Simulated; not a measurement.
# Cl8Ga2Sc3Na, BLYP: a self-consistent calculation at fixed positions

Program: an electronic-structure code (development build), plane waves with its own PAW datasets. The cell is a known structure type with other elements put in, at an estimated volume, with no exact symmetry. It was generated, and needn't be a real material.

## Input

Lengths are in Å, energies in eV and positions fractional. Keys for the starting density, mixing and convergence are left out.

```yaml
crystal:
  lattice:
    - [7.90409242, -0.11601641, -0.04052979]
    - [-4.05251944, 7.00082464, -0.1411022]
    - [-0.03266525, -0.15017582, 6.39272729]
  atoms:
    - { symbol: Cl, position: [0.333925, 0.639104, 0.783072] }
    - { symbol: Cl, position: [0.695944, 0.305588, 0.219981] }
    - { symbol: Cl, position: [0.664837, 0.823963, 0.256073] }
    - { symbol: Cl, position: [0.164146, 0.85476, 0.224913] }
    - { symbol: Cl, position: [0.218519, 0.369777, 0.229372] }
    - { symbol: Cl, position: [0.83196, 0.615214, 0.760422] }
    - { symbol: Cl, position: [0.800951, 0.174562, 0.733411] }
    - { symbol: Cl, position: [0.362627, 0.187947, 0.788201] }
    - { symbol: Ga, position: [0.334408, 0.692501, 0.411918] }
    - { symbol: Ga, position: [0.67112, 0.386936, 0.585328] }
    - { symbol: Sc, position: [0.487912, 0.993836, 0.967593] }
    - { symbol: Sc, position: [0.012897, 0.512534, 0.972941] }
    - { symbol: Sc, position: [0.469322, 0.459086, 0.0434] }
    - { symbol: Na, position: [0.033443, 0.013915, 0.46638] }
kpoints:
  mp_grid: { grid: [3, 3, 3], shift: [0.5, 0.0, 0.0] }
magnetization:
  spin_polarized: false
scf:
  occupations: { method: fermi_dirac }
  lower_state_search: "off"
hamiltonian:
  pseudopotentials: { kind: paw }
  xc: blyp
basis:
  ecutwfc: 420
```

## Result

- Free energy: -24190.8684 eV per cell, -1727.9192 eV per atom (its zero depends on the PAW datasets)
- Energy extrapolated to zero smearing: -24190.6731 eV per cell
- Valence electrons: 124
- k-points at the start of the run: 14
- Spin: not polarised

Electrons near each atom are the smooth valence density's integral over a sphere (radii in Å: Cl 1.28, Ga 1.40, Sc 1.40, Na 1.40). The spheres may overlap, only waves up to 11 Å⁻¹ are summed, and the values aren't ionic charges.

| Atom | Electrons |
|---|---|
| Cl 1 | 6.33 |
| Cl 2 | 6.29 |
| Cl 3 | 6.24 |
| Cl 4 | 6.26 |
| Cl 5 | 6.42 |
| Cl 6 | 6.56 |
| Cl 7 | 6.25 |
| Cl 8 | 6.33 |
| Ga 9 | 11.93 |
| Ga 10 | 12.57 |
| Sc 11 | 9.51 |
| Sc 12 | 9.60 |
| Sc 13 | 9.85 |
| Na 14 | 8.22 |

Long-wave Fourier components of the smooth valence density, as its integral over the cell times exp(-iG·r), in electrons:

| h k l | d, Å | Re | Im |
|---|---|---|---|
| 1 -1 0 | 6.954 | -13.9 | -5.13 |
| 0 1 0 | 6.935 | -17.4 | -0.98 |
| 1 0 0 | 6.780 | -16.0 | -3.90 |
| 0 0 1 | 6.387 | 4.54 | -1.21 |
| 0 1 -1 | 4.812 | -16.4 | 0.91 |
| 1 -1 1 | 4.736 | 3.08 | -6.43 |
| 1 0 -1 | 4.727 | 4.84 | -3.99 |
| 1 -1 -1 | 4.673 | -19.2 | 6.83 |
| 0 1 1 | 4.592 | 4.34 | -7.93 |
| 1 0 1 | 4.575 | -18.4 | -4.68 |
| 1 -2 0 | 4.043 | 18.5 | 7.54 |
| 2 -1 0 | 3.951 | 18.4 | -5.68 |
| 1 1 0 | 3.940 | 19.6 | -0.61 |
| 2 -2 0 | 3.477 | 2.15 | -4.80 |

This state isn't known to be the ground state.
